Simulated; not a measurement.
# Ba2Cl6Sb2, PBE: a self-consistent calculation at fixed positions

Program: an electronic-structure code (development build), plane waves with its own PAW datasets. The cell is a known structure type with other elements put in, then strained and with its atoms displaced. It was generated, and needn't be a real material.

## Input

Lengths are in Å, energies in eV and positions fractional. Keys for the starting density, mixing and convergence are left out.

```yaml
crystal:
  lattice:
    - [6.653091, 0.079346, 0.163285]
    - [3.239772, -7.418206, 0.210361]
    - [-0.153933, 0.11096, -6.034191]
  atoms:
    - { symbol: Ba, position: [0.887198, 0.275511, 0.748751] }
    - { symbol: Ba, position: [0.132601, 0.735424, 0.241617] }
    - { symbol: Cl, position: [0.299931, 0.024239, 0.032838] }
    - { symbol: Cl, position: [0.713932, 0.009017, 0.499613] }
    - { symbol: Cl, position: [0.708424, 0.016025, 0.002332] }
    - { symbol: Cl, position: [0.288407, 0.99551, 0.495608] }
    - { symbol: Cl, position: [0.240919, 0.505218, 0.755602] }
    - { symbol: Cl, position: [0.772435, 0.529113, 0.249136] }
    - { symbol: Sb, position: [0.578745, 0.869884, 0.767645] }
    - { symbol: Sb, position: [0.427524, 0.136587, 0.25771] }
kpoints:
  mp_grid: { grid: [3, 3, 3], shift: [0.5, 0.0, 0.0] }
magnetization:
  spin_polarized: false
scf:
  occupations: { method: fermi_dirac, width: 0.05 }
  lower_state_search: "off"
hamiltonian:
  pseudopotentials: { kind: paw }
  xc: pbe
basis:
  ecutwfc: 420
```

## Result

- Free energy: -31346.1043 eV per cell, -3134.6104 eV per atom (its zero depends on the PAW datasets)
- Energy extrapolated to zero smearing: -31346.0825 eV per cell
- Valence electrons: 92
- k-points at the start of the run: 14
- Spin: not polarised

Electrons near each atom are the smooth valence density's integral over a sphere (radii in Å: Ba 1.40, Cl 1.28, Sb 1.40). The spheres may overlap, only waves up to 11 Å⁻¹ are summed, and the values aren't ionic charges.

| Atom | Electrons |
|---|---|
| Ba 1 | 7.30 |
| Ba 2 | 7.31 |
| Cl 3 | 6.89 |
| Cl 4 | 6.52 |
| Cl 5 | 6.62 |
| Cl 6 | 6.52 |
| Cl 7 | 6.16 |
| Cl 8 | 6.16 |
| Sb 9 | 13.59 |
| Sb 10 | 14.11 |

Long-wave Fourier components of the smooth valence density, as its integral over the cell times exp(-iG·r), in electrons:

| h k l | d, Å | Re | Im |
|---|---|---|---|
| 0 1 0 | 7.452 | 28.2 | -0.63 |
| 1 0 0 | 6.126 | -17.3 | -0.13 |
| 0 0 1 | 6.026 | 1.16 | -1.48 |
| 1 1 0 | 6.014 | -23.2 | 1.07 |
| 0 1 -1 | 4.772 | 4.99 | 2.09 |
| 0 1 1 | 4.604 | -5.17 | -0.79 |
| 1 1 -1 | 4.392 | -7.53 | -0.57 |
| 1 0 -1 | 4.366 | 7.89 | -0.06 |
| 1 0 1 | 4.229 | -9.61 | 1.24 |
| 1 1 1 | 4.133 | 3.99 | 1.13 |
| 1 -1 0 | 4.028 | -18.6 | -0.10 |
| 1 2 0 | 3.932 | -18.1 | 1.89 |
| 0 2 0 | 3.726 | 15.0 | -3.71 |
| 1 2 -1 | 3.386 | -31.1 | 2.55 |

This state isn't known to be the ground state.
